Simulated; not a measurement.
# FK2, r2SCAN: a self-consistent calculation at fixed positions

Program: an electronic-structure code (development build), plane waves with its own PAW datasets. The cell is a known structure type with other elements put in, then strained and with its atoms displaced. It was generated, and needn't be a real material.

## Input

Lengths are in Å, energies in eV and positions fractional. Keys for the starting density, mixing and convergence are left out.

```yaml
crystal:
  lattice:
    - [0.012851, 3.777863, 3.722222]
    - [3.813883, -0.018078, 3.75315]
    - [3.72931, 3.724219, 0.066495]
  atoms:
    - { symbol: F, position: [0.00269, 0.010883, 0.990879] }
    - { symbol: K, position: [0.256174, 0.246811, 0.2532] }
    - { symbol: K, position: [0.747185, 0.764781, 0.76415] }
kpoints:
  mp_grid: { grid: [4, 4, 4], shift: [0.5, 0.5, 0.5] }
magnetization:
  spin_polarized: false
scf:
  occupations: { method: fermi_dirac }
  lower_state_search: "off"
hamiltonian:
  pseudopotentials: { kind: paw }
  xc: r2scan
basis:
  ecutwfc: 500
```

## Result

- Free energy: -3896.3238 eV per cell, -1298.7746 eV per atom (its zero depends on the PAW datasets)
- Energy extrapolated to zero smearing: -3896.2989 eV per cell
- Valence electrons: 25
- k-points at the start of the run: 32
- Spin: not polarised

Electrons near each atom are the smooth valence density's integral over a sphere (radii in Å: F 0.96, K 1.40). The spheres may overlap, only waves up to 11 Å⁻¹ are summed, and the values aren't ionic charges.

| Atom | Electrons |
|---|---|
| F 1 | 6.64 |
| K 2 | 7.80 |
| K 3 | 7.80 |

Long-wave Fourier components of the smooth valence density, as its integral over the cell times exp(-iG·r), in electrons:

| h k l | d, Å | Re | Im |
|---|---|---|---|
| 0 1 0 | 4.373 | 7.14 | -0.47 |
| 1 1 1 | 4.346 | 5.62 | -0.10 |
| 1 0 0 | 4.325 | 6.05 | -0.10 |
| 0 0 1 | 4.243 | 6.80 | 0.35 |
| 0 1 1 | 3.764 | -5.52 | 1.01 |
| 1 0 1 | 3.759 | -5.59 | 1.03 |
| 1 1 0 | 3.703 | -5.55 | 0.02 |
| 1 -1 0 | 2.686 | 14.2 | 0.50 |
| 1 2 1 | 2.675 | 14.0 | -1.73 |
| 2 1 1 | 2.651 | 14.0 | -1.23 |
| 1 1 2 | 2.635 | 13.9 | -1.22 |
| 0 1 -1 | 2.625 | 13.9 | -0.48 |
| 1 0 -1 | 2.606 | 13.8 | 0.01 |
| 0 2 1 | 2.293 | 3.43 | -0.22 |

This state isn't known to be the ground state.
